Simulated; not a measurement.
# In2Pd4Nd2, PBE: a self-consistent calculation at fixed positions

Program: an electronic-structure code (development build), plane waves with its own PAW datasets. The cell is a known structure type with other elements put in, at an estimated volume. It was generated, and needn't be a real material.

## Input

Lengths are in Å, energies in eV and positions fractional. Keys for the starting density, mixing and convergence are left out.

```yaml
crystal:
  lattice:
    - [0.0, 3.42210366, 3.42210366]
    - [6.84420731, 0.0, 6.84420731]
    - [3.42210366, 3.42210366, 0.0]
  atoms:
    - { symbol: In, position: [0.0, 0.0, 0.0], spin: 0.0 }
    - { symbol: In, position: [0.0, 0.5, 0.0], spin: 0.0 }
    - { symbol: Pd, position: [0.25, 0.125, 0.25], spin: 1.0 }
    - { symbol: Pd, position: [0.25, 0.625, 0.25], spin: 1.0 }
    - { symbol: Pd, position: [0.75, 0.375, 0.75], spin: 1.0 }
    - { symbol: Pd, position: [0.75, 0.875, 0.75], spin: 1.0 }
    - { symbol: Nd, position: [0.5, 0.25, 0.5], spin: 3.0 }
    - { symbol: Nd, position: [0.5, 0.75, 0.5], spin: 3.0 }
kpoints:
  mp_grid: { grid: [5, 3, 5], shift: [0.0, 0.5, 0.0] }
magnetization:
  spin_polarized: true
scf:
  occupations: { method: fermi_dirac }
hamiltonian:
  pseudopotentials: { kind: paw }
  xc: pbe
basis:
  ecutwfc: 420
```

## Result

- Free energy: -53754.5301 eV per cell, -6719.3163 eV per atom (its zero depends on the PAW datasets)
- Energy extrapolated to zero smearing: -53754.3653 eV per cell
- Valence electrons: 126
- k-points at the start of the run: 38 (the crystal's symmetry wasn't imposed)
- Spin: collinear
- Total spin moment of the cell: about 6.8 μB

Electrons near each atom are the smooth valence density's integral over a sphere (radii in Å: In 1.40, Pd 1.40, Nd 1.40). The spheres may overlap, only waves up to 11 Å⁻¹ are summed, and the values aren't ionic charges. The spin moments are the program's own, from other spheres that don't overlap.

| Atom | Electrons | Spin moment, μB |
|---|---|---|
| In 1 | 11.52 | 0.01 |
| In 2 | 11.52 | 0.01 |
| Pd 3 | 17.29 | 0.00 |
| Pd 4 | 17.29 | 0.00 |
| Pd 5 | 17.29 | 0.00 |
| Pd 6 | 17.29 | 0.00 |
| Nd 7 | 11.66 | 3.17 |
| Nd 8 | 11.66 | 3.17 |

Long-wave Fourier components of the smooth valence density, as the integral over the cell of the density times exp(-iG·r), in electrons:

| h k l | d, Å | Re | Im |
|---|---|---|---|
| 0 0 1 | 3.951 | 1.04 | 0.00 |
| 1 0 0 | 3.951 | 1.04 | 0.00 |
| 1 2 1 | 3.951 | 1.04 | 0.00 |
| 0 2 0 | 3.951 | 1.03 | 0.00 |
| 1 0 1 | 3.422 | -19.2 | 0.00 |
| 1 2 0 | 3.422 | -19.2 | 0.00 |
| 0 2 1 | 3.422 | -19.2 | 0.00 |
| 1 0 -1 | 2.420 | 59.6 | 0.00 |
| 1 2 2 | 2.420 | 59.6 | 0.00 |
| 2 2 1 | 2.420 | 59.6 | 0.00 |
| 0 2 -1 | 2.420 | 59.6 | 0.00 |
| 1 -2 0 | 2.420 | 59.6 | 0.00 |
| 1 4 1 | 2.420 | 59.6 | 0.00 |
| 2 2 2 | 2.064 | 3.01 | 0.00 |

This state isn't known to be the ground state. An open f shell has many self-consistent states, and a run often ends in a higher one.
